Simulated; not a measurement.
# Si2H2Yb2, PBE: a self-consistent calculation at fixed positions

Program: an electronic-structure code (development build), plane waves with its own PAW datasets. The cell is a known structure type with other elements put in, then strained and with its atoms displaced. It was generated, and needn't be a real material.

## Input

Lengths are in Å, energies in eV and positions fractional. Keys for the starting density, mixing and convergence are left out.

```yaml
crystal:
  lattice:
    - [-1.984592, 3.170932, 3.477506]
    - [4.004571, 0.02083, 0.001229]
    - [2.017863, 3.324727, -3.60083]
  atoms:
    - { symbol: Si, position: [0.667559, 0.389089, 0.983027] }
    - { symbol: Si, position: [0.011109, 0.385448, 0.328555] }
    - { symbol: H, position: [0.283122, 0.081831, 0.223492] }
    - { symbol: H, position: [0.759243, 0.948873, 0.81859] }
    - { symbol: Yb, position: [0.67998, 0.643214, 0.387501] }
    - { symbol: Yb, position: [0.208864, 0.691351, 0.791726] }
kpoints:
  mp_grid: { grid: [4, 5, 4], shift: [0.0, 0.0, 0.0] }
magnetization:
  spin_polarized: true
scf:
  occupations: { method: tetrahedron }
hamiltonian:
  pseudopotentials: { kind: paw }
  xc: pbe
basis:
  ecutwfc: 420
```

## Result

- Free energy: -28891.9234 eV per cell, -4815.3206 eV per atom (its zero depends on the PAW datasets)
- Valence electrons: 58
- k-points at the start of the run: 42
- Spin: collinear, with every site's spin moment under 0.01 μB

Electrons near each atom are the smooth valence density's integral over a sphere (radii in Å: Si 1.40, H 0.66, Yb 1.40). The spheres may overlap, only waves up to 11 Å⁻¹ are summed, and the values aren't ionic charges.

| Atom | Electrons |
|---|---|
| Si 1 | 3.58 |
| Si 2 | 3.66 |
| H 3 | 0.51 |
| H 4 | 0.55 |
| Yb 5 | 22.36 |
| Yb 6 | 22.14 |

Long-wave Fourier components of the smooth valence density, as its integral over the cell times exp(-iG·r), in electrons:

| h k l | d, Å | Re | Im |
|---|---|---|---|
| 0 0 1 | 4.876 | -8.38 | 4.31 |
| 1 0 0 | 4.696 | -2.24 | 0.81 |
| 1 0 -1 | 3.538 | -20.3 | -23.3 |
| 0 1 0 | 3.486 | -18.8 | 28.4 |
| 1 -1 -1 | 3.484 | -12.7 | 29.1 |
| 0 1 1 | 3.424 | -1.82 | -4.80 |
| 1 -1 0 | 3.393 | -1.23 | -2.56 |
| 1 0 1 | 3.246 | 29.9 | -6.91 |
| 1 -1 -2 | 2.484 | 12.8 | -8.77 |
| 0 1 -1 | 2.474 | 11.9 | -6.32 |
| 0 0 2 | 2.438 | -10.8 | 22.0 |
| 1 1 0 | 2.437 | 4.86 | -4.75 |
| 2 -1 -1 | 2.424 | 6.57 | -7.09 |
| 0 1 2 | 2.408 | -15.3 | -20.9 |

This state isn't known to be the ground state.
